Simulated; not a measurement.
# Cr3AlB4, r2SCAN: a self-consistent calculation at fixed positions

Program: an electronic-structure code (development build), plane waves with its own PAW datasets. The cell is a slab in vacuum. It was generated, and needn't be a real material.

## Input

Lengths are in Å, energies in eV and positions fractional. Keys for the starting density, mixing and convergence are left out.

```yaml
crystal:
  lattice:
    - [8.063402, 0.0, 0.0]
    - [0.002854, -2.957669, 0.0]
    - [0.0, 0.0, 12.016467]
  atoms:
    - { symbol: Cr, position: [0.330067, 0.91504, 0.048249], spin: 3.0 }
    - { symbol: Cr, position: [0.685366, 0.065286, 0.045942], spin: 3.0 }
    - { symbol: Al, position: [0.485416, 0.478452, 0.191012], spin: 0.0 }
    - { symbol: B, position: [0.203059, 0.531294, 0.195838], spin: 0.0 }
    - { symbol: B, position: [0.761053, 0.507835, 0.161942], spin: 0.0 }
    - { symbol: B, position: [0.077988, 0.99293, 0.206564], spin: 0.0 }
    - { symbol: B, position: [0.864553, 0.027465, 0.193559], spin: 0.0 }
    - { symbol: Cr, position: [0.018743, 0.486814, 0.060866], spin: 3.0 }
kpoints:
  mp_grid: { grid: [3, 6, 1], shift: [0.0, 0.5, 0.0] }
magnetization:
  spin_polarized: true
scf:
  occupations: { method: fermi_dirac }
hamiltonian:
  pseudopotentials: { kind: paw }
  xc: r2scan
basis:
  ecutwfc: 500
```

## Result

- Free energy: -11307.9075 eV per cell, -1413.4884 eV per atom (its zero depends on the PAW datasets)
- Energy extrapolated to zero smearing: -11307.8345 eV per cell
- Valence electrons: 57
- k-points at the start of the run: 9
- Spin: collinear
- Total spin moment of the cell: about 3.4 μB

Electrons near each atom are the smooth valence density's integral over a sphere (radii in Å: Cr 1.40, Al 1.40, B 1.15). The spheres may overlap, only waves up to 11 Å⁻¹ are summed, and the values aren't ionic charges. The spin moments are the program's own, from other spheres that don't overlap.

| Atom | Electrons | Spin moment, μB |
|---|---|---|
| Cr 1 | 13.09 | -3.33 |
| Cr 2 | 13.34 | 2.73 |
| Al 3 | 2.16 | -0.02 |
| B 4 | 2.91 | -0.02 |
| B 5 | 3.23 | -0.10 |
| B 6 | 3.04 | -0.02 |
| B 7 | 3.11 | -0.02 |
| Cr 8 | 13.23 | 3.05 |

Long-wave Fourier components of the smooth valence density, as its integral over the cell times exp(-iG·r), in electrons:

| h k l | d, Å | Re | Im |
|---|---|---|---|
| 0 0 1 | 12.017 | 43.7 | -26.1 |
| 1 0 0 | 8.063 | 4.34 | -0.36 |
| 1 0 1 | 6.696 | 1.50 | -4.20 |
| 1 0 -1 | 6.696 | 1.94 | 4.16 |
| 0 0 2 | 6.008 | 21.1 | -30.6 |
| 1 0 2 | 4.818 | -2.26 | -3.70 |
| 1 0 -2 | 4.818 | -2.71 | 3.63 |
| 2 0 0 | 4.032 | -4.42 | -1.56 |
| 0 0 3 | 4.005 | 10.3 | -23.7 |
| 2 0 1 | 3.822 | -4.47 | 0.30 |
| 2 0 -1 | 3.822 | -2.98 | -2.51 |
| 1 0 3 | 3.587 | -3.34 | -1.48 |
| 1 0 -3 | 3.587 | -3.38 | -0.02 |
| 2 0 2 | 3.348 | -3.11 | 1.11 |

This state isn't known to be the ground state.
